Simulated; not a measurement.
# AgAl2S6Cl, a composed functional: a self-consistent calculation at fixed positions

Program: an electronic-structure code (development build), plane waves with its own PAW datasets. The cell is a known structure type with other elements put in, at an estimated volume. It was generated, and needn't be a real material.

## Input

Lengths are in Å, energies in eV and positions fractional. Keys for the starting density, mixing and convergence are left out.

```yaml
crystal:
  lattice:
    - [6.12427, 0.0, 0.0]
    - [-3.062135, 5.303777, 0.0]
    - [0.0, 0.0, 8.593969]
  atoms:
    - { symbol: Ag, position: [0.0, 0.0, 0.0] }
    - { symbol: Al, position: [0.3333, 0.6667, 0.0] }
    - { symbol: Al, position: [0.6667, 0.3333, 0.0] }
    - { symbol: S, position: [0.0, 0.63615, 0.1334] }
    - { symbol: S, position: [0.36385, 0.36385, 0.1334] }
    - { symbol: S, position: [0.63615, 0.0, 0.1334] }
    - { symbol: S, position: [0.36385, 0.0, 0.8666] }
    - { symbol: S, position: [0.63615, 0.63615, 0.8666] }
    - { symbol: S, position: [0.0, 0.36385, 0.8666] }
    - { symbol: Cl, position: [0.0, 0.0, 0.5] }
kpoints:
  mp_grid: { grid: [4, 4, 2], shift: [0.0, 0.0, 0.5] }
magnetization:
  spin_polarized: false
scf:
  occupations: { method: fermi_dirac }
  lower_state_search: "off"
hamiltonian:
  pseudopotentials: { kind: paw }
  xc:
    exchange: { pbe: { weight: 1.0, kappa: 1.189, mu: 0.2372 } }
    correlation: pbesol
basis:
  ecutwfc: 420
```

## Result

- Free energy: -15261.1374 eV per cell, -1526.1137 eV per atom (its zero depends on the PAW datasets)
- Energy extrapolated to zero smearing: -15260.9118 eV per cell
- Valence electrons: 68
- k-points at the start of the run: 10
- Spin: not polarised

Electrons near each atom are the smooth valence density's integral over a sphere (radii in Å: Ag 1.40, Al 1.40, S 1.32, Cl 1.28). The spheres may overlap, only waves up to 11 Å⁻¹ are summed, and the values aren't ionic charges.

| Atom | Electrons |
|---|---|
| Ag 1 | 18.16 |
| Al 2 | 3.03 |
| Al 3 | 3.03 |
| S 4 | 5.37 |
| S 5 | 5.37 |
| S 6 | 5.37 |
| S 7 | 5.37 |
| S 8 | 5.37 |
| S 9 | 5.37 |
| Cl 10 | 5.96 |

Long-wave Fourier components of the smooth valence density, as its integral over the cell times exp(-iG·r), in electrons:

| h k l | d, Å | Re | Im |
|---|---|---|---|
| 0 0 1 | 8.594 | 37.7 | 0.00 |
| 1 0 0 | 5.304 | 17.4 | 0.00 |
| 0 1 0 | 5.304 | 17.4 | 0.00 |
| 1 -1 0 | 5.304 | 17.4 | 0.00 |
| 1 0 1 | 4.513 | 7.13 | 0.00 |
| 1 0 -1 | 4.513 | 7.13 | 0.00 |
| 0 1 1 | 4.513 | 7.13 | 0.00 |
| 0 1 -1 | 4.513 | 7.13 | 0.00 |
| 1 -1 1 | 4.513 | 7.13 | 0.00 |
| 1 -1 -1 | 4.513 | 7.13 | 0.00 |
| 0 0 2 | 4.297 | 20.7 | 0.00 |
| 0 1 2 | 3.339 | 16.8 | 0.00 |
| 0 1 -2 | 3.339 | 16.8 | 0.00 |
| 1 0 2 | 3.339 | 16.8 | 0.00 |

This state isn't known to be the ground state.
